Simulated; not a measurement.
# Bi4MnS7, LDA: a self-consistent calculation at fixed positions

Program: an electronic-structure code (development build), plane waves with its own PAW datasets. The cell is a slab in vacuum. It was generated, and needn't be a real material.

## Input

Lengths are in Å, energies in eV and positions fractional. Keys for the starting density, mixing and convergence are left out.

```yaml
crystal:
  lattice:
    - [6.744781, 0.0, 0.0]
    - [0.791672, 12.817543, 0.0]
    - [0.0, 0.0, 10.750885]
  atoms:
    - { symbol: Bi, position: [0.265703, 0.05905, 0.002392] }
    - { symbol: Bi, position: [0.783352, 0.905805, 0.051502] }
    - { symbol: Bi, position: [0.658779, 0.321521, 0.050938] }
    - { symbol: Bi, position: [0.354092, 0.640037, 0.020687] }
    - { symbol: Mn, position: [0.136732, 0.425755, 0.206632] }
    - { symbol: S, position: [0.012239, 0.25034, 0.155715] }
    - { symbol: S, position: [0.196889, 0.603997, 0.258222] }
    - { symbol: S, position: [0.658848, 0.762113, 0.250956] }
    - { symbol: S, position: [0.59372, 0.078504, 0.169959] }
    - { symbol: S, position: [0.769155, 0.504973, 0.11732] }
    - { symbol: S, position: [0.495879, 0.352649, 0.330479] }
    - { symbol: S, position: [0.116356, 0.929626, 0.216556] }
kpoints:
  mp_grid: { grid: [3, 2, 1], shift: [0.0, 0.5, 0.0] }
magnetization:
  spin_polarized: false
scf:
  occupations: { method: fermi_dirac, width: 0.0333 }
  lower_state_search: "off"
hamiltonian:
  pseudopotentials: { kind: paw }
  xc: lda
basis:
  ecutwfc: 420
```

## Result

- Free energy: -58258.0891 eV per cell, -4854.8408 eV per atom (its zero depends on the PAW datasets)
- Energy extrapolated to zero smearing: -58258.0480 eV per cell
- Valence electrons: 117
- k-points at the start of the run: 3
- Spin: not polarised

Electrons near each atom are the smooth valence density's integral over a sphere (radii in Å: Bi 1.40, Mn 1.40, S 1.32). The spheres may overlap, only waves up to 11 Å⁻¹ are summed, and the values aren't ionic charges.

| Atom | Electrons |
|---|---|
| Bi 1 | 12.58 |
| Bi 2 | 12.59 |
| Bi 3 | 12.62 |
| Bi 4 | 12.56 |
| Mn 5 | 13.89 |
| S 6 | 5.01 |
| S 7 | 4.96 |
| S 8 | 4.82 |
| S 9 | 4.95 |
| S 10 | 5.00 |
| S 11 | 4.84 |
| S 12 | 4.87 |

Long-wave Fourier components of the smooth valence density, as its integral over the cell times exp(-iG·r), in electrons:

| h k l | d, Å | Re | Im |
|---|---|---|---|
| 0 1 0 | 12.818 | -6.29 | -6.83 |
| 0 0 1 | 10.751 | 66.4 | -60.6 |
| 0 1 1 | 8.237 | 1.05 | 10.2 |
| 0 1 -1 | 8.237 | 12.4 | -15.1 |
| 1 0 0 | 6.732 | -5.36 | -6.50 |
| 0 2 0 | 6.409 | 12.9 | 11.7 |
| 1 1 0 | 6.117 | 3.31 | 6.91 |
| 1 -1 0 | 5.814 | -0.43 | 8.89 |
| 1 0 1 | 5.706 | -8.35 | -4.36 |
| 1 0 -1 | 5.706 | -3.11 | 5.88 |
| 0 2 1 | 5.505 | 24.3 | -7.04 |
| 0 2 -1 | 5.505 | -5.67 | 5.50 |
| 0 0 2 | 5.375 | 11.2 | -35.0 |
| 1 1 1 | 5.317 | 17.1 | 3.01 |

This state isn't known to be the ground state.
